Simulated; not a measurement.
# I2Sb2S4Mn2, r2SCAN +U: a self-consistent calculation at fixed positions

Program: an electronic-structure code (development build), plane waves with its own PAW datasets. The cell is a known structure type with other elements put in, then strained and with its atoms displaced. It was generated, and needn't be a real material.

## Input

Lengths are in Å, energies in eV and positions fractional. Keys for the starting density, mixing and convergence are left out.

```yaml
crystal:
  lattice:
    - [-0.003836, 4.003714, 0.004545]
    - [6.612812, -2.008187, -0.008275]
    - [0.231441, -0.01159, -10.04834]
  atoms:
    - { symbol: I, position: [0.371225, 0.726961, 0.922996] }
    - { symbol: I, position: [0.637353, 0.274965, 0.07591] }
    - { symbol: Sb, position: [0.297645, 0.586318, 0.311599] }
    - { symbol: Sb, position: [0.694766, 0.411277, 0.683926] }
    - { symbol: S, position: [0.075573, 0.151573, 0.735591] }
    - { symbol: S, position: [0.917576, 0.846306, 0.258842] }
    - { symbol: S, position: [0.35913, 0.725972, 0.549937] }
    - { symbol: S, position: [0.637036, 0.274623, 0.44218] }
    - { symbol: Mn, position: [0.00529, 0.000775, 0.500734] }
    - { symbol: Mn, position: [0.002794, 0.998593, 8.9e-05] }
kpoints:
  mp_grid: { grid: [5, 3, 2], shift: [0.0, 0.0, 0.0] }
magnetization:
  spin_polarized: false
scf:
  occupations: { method: methfessel_paxton, width: 0.0265 }
  lower_state_search: "off"
hamiltonian:
  pseudopotentials: { kind: paw }
  xc: r2scan
  hubbard:
    projectors: all-electron-ortho-atomic
    sites: [{ species: Mn, l: d, u_eff: 1.62 }]
basis:
  ecutwfc: 500
```

## Result

- Free energy: -39481.9947 eV per cell, -3948.1995 eV per atom (its zero depends on the PAW datasets)
- Energy extrapolated to zero smearing: -39481.9943 eV per cell
- Valence electrons: 118
- k-points at the start of the run: 16
- Spin: not polarised

Electrons near each atom are the smooth valence density's integral over a sphere (radii in Å: I 1.40, Sb 1.40, S 1.32, Mn 1.40). The spheres may overlap, only waves up to 11 Å⁻¹ are summed, and the values aren't ionic charges.

| Atom | Electrons |
|---|---|
| I 1 | 15.11 |
| I 2 | 15.10 |
| Sb 3 | 12.80 |
| Sb 4 | 12.79 |
| S 5 | 5.23 |
| S 6 | 5.22 |
| S 7 | 5.21 |
| S 8 | 5.20 |
| Mn 9 | 13.86 |
| Mn 10 | 13.93 |

Eigenvalues of the Hubbard occupation matrices (for one spin):

- Mn 9 3d: 0.13 0.17 0.56 0.98 0.99
- Mn 10 3d: 0.14 0.19 0.57 0.98 0.98

Long-wave Fourier components of the smooth valence density, as its integral over the cell times exp(-iG·r), in electrons:

| h k l | d, Å | Re | Im |
|---|---|---|---|
| 0 0 1 | 10.048 | 6.25 | -0.28 |
| 0 1 0 | 6.609 | 4.95 | -0.04 |
| 0 1 1 | 5.583 | 8.66 | 0.85 |
| 0 1 -1 | 5.462 | 2.06 | 0.03 |
| 0 0 2 | 5.024 | 23.3 | -0.46 |
| 0 1 2 | 4.046 | 4.78 | 0.03 |
| 0 1 -2 | 3.954 | 53.1 | -0.10 |
| 1 -1 0 | 3.834 | 5.10 | -0.37 |
| 1 0 0 | 3.830 | 2.29 | -0.24 |
| 1 -1 -1 | 3.593 | -12.5 | -0.01 |
| 1 0 1 | 3.584 | -12.2 | 0.12 |
| 1 0 -1 | 3.573 | -3.15 | 0.95 |
| 1 -1 1 | 3.571 | -2.65 | 1.02 |
| 0 0 3 | 3.349 | 18.7 | 0.74 |

A later search on this cell and these settings reached a state 3.1 meV per atom lower, so the state above isn't the ground state.
